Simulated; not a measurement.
# O6Cr2Sr4Cl2, a composed functional: a self-consistent calculation at fixed positions

Program: an electronic-structure code (development build), plane waves with its own PAW datasets. The cell is a known structure type with other elements put in, at an estimated volume. It was generated, and needn't be a real material.

## Input

Lengths are in Å, energies in eV and positions fractional. Keys for the starting density, mixing and convergence are left out.

```yaml
crystal:
  lattice:
    - [3.87526936, 0.0, 0.0]
    - [0.0, 3.87526936, 0.0]
    - [0.0, 0.0, 14.20861882]
  atoms:
    - { symbol: O, position: [0.25, 0.25, 0.0745] }
    - { symbol: O, position: [0.75, 0.75, 0.9255] }
    - { symbol: Cr, position: [0.25, 0.25, 0.2069] }
    - { symbol: Cr, position: [0.75, 0.75, 0.7931] }
    - { symbol: Sr, position: [0.75, 0.75, 0.3442] }
    - { symbol: Sr, position: [0.25, 0.25, 0.6558] }
    - { symbol: Sr, position: [0.75, 0.75, 0.0981] }
    - { symbol: Sr, position: [0.25, 0.25, 0.9019] }
    - { symbol: Cl, position: [0.25, 0.25, 0.4247] }
    - { symbol: Cl, position: [0.75, 0.75, 0.5753] }
    - { symbol: O, position: [0.25, 0.75, 0.2296] }
    - { symbol: O, position: [0.75, 0.25, 0.2296] }
    - { symbol: O, position: [0.75, 0.25, 0.7704] }
    - { symbol: O, position: [0.25, 0.75, 0.7704] }
kpoints:
  mp_grid: { grid: [5, 5, 2], shift: [0.5, 0.5, 0.5] }
magnetization:
  spin_polarized: false
scf:
  occupations: { method: methfessel_paxton, width: 0.0587 }
  lower_state_search: "off"
hamiltonian:
  pseudopotentials: { kind: paw }
  xc: { exchange: { pbe: 0.51, b88: 0.49 }, correlation: pbe }
basis:
  ecutwfc: 420
```

## Result

- Free energy: -26552.2628 eV per cell, -1896.5902 eV per atom (its zero depends on the PAW datasets)
- Energy extrapolated to zero smearing: -26552.2609 eV per cell
- Valence electrons: 118
- k-points at the start of the run: 6
- Spin: not polarised

Electrons near each atom are the smooth valence density's integral over a sphere (radii in Å: O 0.95, Cr 1.40, Sr 1.40, Cl 1.28). The spheres may overlap, only waves up to 11 Å⁻¹ are summed, and the values aren't ionic charges.

| Atom | Electrons |
|---|---|
| O 1 | 5.65 |
| O 2 | 5.65 |
| Cr 3 | 14.28 |
| Cr 4 | 14.28 |
| Sr 5 | 8.13 |
| Sr 6 | 8.13 |
| Sr 7 | 8.12 |
| Sr 8 | 8.12 |
| Cl 9 | 6.28 |
| Cl 10 | 6.28 |
| O 11 | 5.72 |
| O 12 | 5.72 |
| O 13 | 5.72 |
| O 14 | 5.72 |

Long-wave Fourier components of the smooth valence density, as its integral over the cell times exp(-iG·r), in electrons:

| h k l | d, Å | Re | Im |
|---|---|---|---|
| 0 0 1 | 14.209 | 13.8 | 0.00 |
| 0 0 2 | 7.104 | -30.9 | 0.00 |
| 0 0 3 | 4.736 | -15.1 | 0.00 |
| 0 1 1 | 3.739 | -12.5 | 0.00 |
| 0 1 -1 | 3.739 | 12.5 | 0.00 |
| 1 0 1 | 3.739 | -12.5 | 0.00 |
| 1 0 -1 | 3.739 | 12.5 | 0.00 |
| 0 0 4 | 3.552 | 4.53 | 0.00 |
| 0 1 2 | 3.402 | -11.3 | 0.00 |
| 0 1 -2 | 3.402 | 11.3 | 0.00 |
| 1 0 2 | 3.402 | -11.3 | 0.00 |
| 1 0 -2 | 3.402 | 11.3 | 0.00 |
| 0 1 3 | 2.999 | 7.61 | 0.00 |
| 0 1 -3 | 2.999 | -7.61 | 0.00 |

This state isn't known to be the ground state.
